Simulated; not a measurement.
# KMnF3, revPBE with spin-orbit coupling: a self-consistent calculation at fixed positions

Program: an electronic-structure code (development build), plane waves with its own PAW datasets. The cell is a known structure type with other elements put in, at an estimated volume. It was generated, and needn't be a real material.

## Input

Lengths are in Å, energies in eV and positions fractional. Keys for the starting density, mixing and convergence are left out.

```yaml
crystal:
  lattice:
    - [4.068197, 0.0, 0.0]
    - [0.0, 4.068197, 0.0]
    - [0.0, 0.0, 4.068197]
  atoms:
    - { symbol: K, position: [0.0, 0.0, 0.0] }
    - { symbol: Mn, position: [0.5, 0.5, 0.5], spin: 4.5, spin_axis: [0.0, 0.0, 1.0] }
    - { symbol: F, position: [0.5, 0.5, 0.0] }
    - { symbol: F, position: [0.0, 0.5, 0.5] }
    - { symbol: F, position: [0.5, 0.0, 0.5] }
kpoints:
  mp_grid: { grid: [5, 5, 5], shift: [0.5, 0.5, 0.5] }
magnetization:
  noncollinear: true
  spin_orbit: true
scf:
  occupations: { method: cold, width: 0.042 }
hamiltonian:
  pseudopotentials: { kind: paw_fr }
  xc: revpbe
basis:
  ecutwfc: 420
```

## Result

- Free energy: -7876.9099 eV per cell, -1575.3820 eV per atom (its zero depends on the PAW datasets)
- Energy extrapolated to zero smearing: -7876.9099 eV per cell
- Valence electrons: 45
- k-points at the start of the run: 18
- Spin: spinor wavefunctions
- Total spin moment of the cell: about (0.0, 0.0, 5.0) μB

Electrons near each atom are the smooth valence density's integral over a sphere (radii in Å: K 1.40, Mn 1.40, F 0.96). The spheres may overlap, only waves up to 11 Å⁻¹ are summed, and the values aren't ionic charges. The spin moments are the program's own, under a smooth weight round each atom that overlaps its neighbours', so an atom can show some of a neighbour's spin and they needn't add up to the total.

| Atom | Electrons | Spin moment (x, y, z), μB |
|---|---|---|
| K 1 | 7.84 | 0.00, 0.00, 0.00 |
| Mn 2 | 14.57 | 0.00, 0.00, 4.29 |
| F 3 | 6.76 | 0.00, 0.00, 0.40 |
| F 4 | 6.76 | 0.00, 0.00, 0.40 |
| F 5 | 6.76 | 0.00, 0.00, 0.40 |

Long-wave Fourier components of the smooth valence density, as its integral over the cell times exp(-iG·r), in electrons:

| h k l | d, Å | Re | Im |
|---|---|---|---|
| 0 0 1 | 4.068 | -11.8 | 0.00 |
| 0 1 0 | 4.068 | -11.8 | 0.00 |
| 1 0 0 | 4.068 | -11.8 | 0.00 |
| 0 1 1 | 2.877 | 9.57 | 0.00 |
| 0 1 -1 | 2.877 | 9.57 | 0.00 |
| 1 0 1 | 2.877 | 9.57 | 0.00 |
| 1 0 -1 | 2.877 | 9.57 | 0.00 |
| 1 1 0 | 2.877 | 9.57 | 0.00 |
| 1 -1 0 | 2.877 | 9.57 | 0.00 |
| 1 1 1 | 2.349 | 9.08 | 0.00 |
| 1 1 -1 | 2.349 | 9.08 | 0.00 |
| 1 -1 1 | 2.349 | 9.08 | 0.00 |
| 1 -1 -1 | 2.349 | 9.08 | 0.00 |
| 0 0 2 | 2.034 | 23.1 | 0.00 |

This state isn't known to be the ground state.
